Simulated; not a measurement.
# Mn4Ca4Ge4, r2SCAN: a self-consistent calculation at fixed positions

Program: an electronic-structure code (development build), plane waves with its own PAW datasets. The cell is a slab in vacuum. It was generated, and needn't be a real material.

## Input

Lengths are in Å, energies in eV and positions fractional. Keys for the starting density, mixing and convergence are left out.

```yaml
crystal:
  lattice:
    - [7.09414, 0.0, 0.0]
    - [-0.204527, -4.341305, 0.0]
    - [0.0, 0.0, 17.869362]
  atoms:
    - { symbol: Mn, position: [0.030281, 0.980369, 0.182396] }
    - { symbol: Mn, position: [0.039957, 0.976003, 0.436616] }
    - { symbol: Mn, position: [0.998629, 0.477585, 0.056475] }
    - { symbol: Mn, position: [0.016627, 0.477458, 0.313313] }
    - { symbol: Ca, position: [0.666679, 0.995441, 0.060328] }
    - { symbol: Ca, position: [0.690357, 0.000772, 0.310642] }
    - { symbol: Ca, position: [0.345844, 0.492907, 0.186863] }
    - { symbol: Ca, position: [0.375831, 0.473612, 0.433889] }
    - { symbol: Ge, position: [0.221991, 0.991245, 0.060325] }
    - { symbol: Ge, position: [0.25418, 0.980158, 0.30667] }
    - { symbol: Ge, position: [0.79801, 0.491857, 0.184647] }
    - { symbol: Ge, position: [0.835554, 0.484532, 0.433759] }
kpoints:
  mp_grid: { grid: [3, 4, 1], shift: [0.5, 0.0, 0.0] }
magnetization:
  spin_polarized: false
scf:
  occupations: { method: gaussian, width: 0.0604 }
  lower_state_search: "off"
hamiltonian:
  pseudopotentials: { kind: paw }
  xc: r2scan
basis:
  ecutwfc: 500
```

## Result

- Free energy: -40105.7233 eV per cell, -3342.1436 eV per atom (its zero depends on the PAW datasets)
- Energy extrapolated to zero smearing: -40105.7022 eV per cell
- Valence electrons: 156
- k-points at the start of the run: 7
- Spin: not polarised

Electrons near each atom are the smooth valence density's integral over a sphere (radii in Å: Mn 1.40, Ca 1.40, Ge 1.40). The spheres may overlap, only waves up to 11 Å⁻¹ are summed, and the values aren't ionic charges.

| Atom | Electrons |
|---|---|
| Mn 1 | 14.18 |
| Mn 2 | 14.09 |
| Mn 3 | 14.06 |
| Mn 4 | 14.18 |
| Ca 5 | 8.33 |
| Ca 6 | 8.40 |
| Ca 7 | 8.41 |
| Ca 8 | 8.32 |
| Ge 9 | 12.85 |
| Ge 10 | 12.92 |
| Ge 11 | 12.91 |
| Ge 12 | 12.91 |

Long-wave Fourier components of the smooth valence density, as the integral over the cell of the density times exp(-iG·r), in electrons:

| h k l | d, Å | Re | Im |
|---|---|---|---|
| 0 0 1 | 17.869 | 1.78 | -100 |
| 0 0 2 | 8.935 | 0.48 | 0.28 |
| 1 0 0 | 7.086 | 49.1 | -7.37 |
| 1 0 1 | 6.587 | -5.39 | -33.6 |
| 1 0 -1 | 6.587 | 4.25 | 27.1 |
| 0 0 3 | 5.957 | 2.37 | -37.3 |
| 1 0 2 | 5.552 | 4.63 | 0.74 |
| 1 0 -2 | 5.552 | 2.25 | 0.28 |
| 1 0 3 | 4.560 | -1.98 | -25.8 |
| 1 0 -3 | 4.560 | -1.33 | 4.47 |
| 0 0 4 | 4.467 | -0.26 | 0.06 |
| 0 1 0 | 4.341 | 0.10 | -1.13 |
| 0 1 1 | 4.219 | 6.76 | -0.08 |
| 0 1 -1 | 4.219 | 7.32 | -0.02 |

This state isn't known to be the ground state. Spin polarisation was switched off, and a magnetic state may lie much lower.
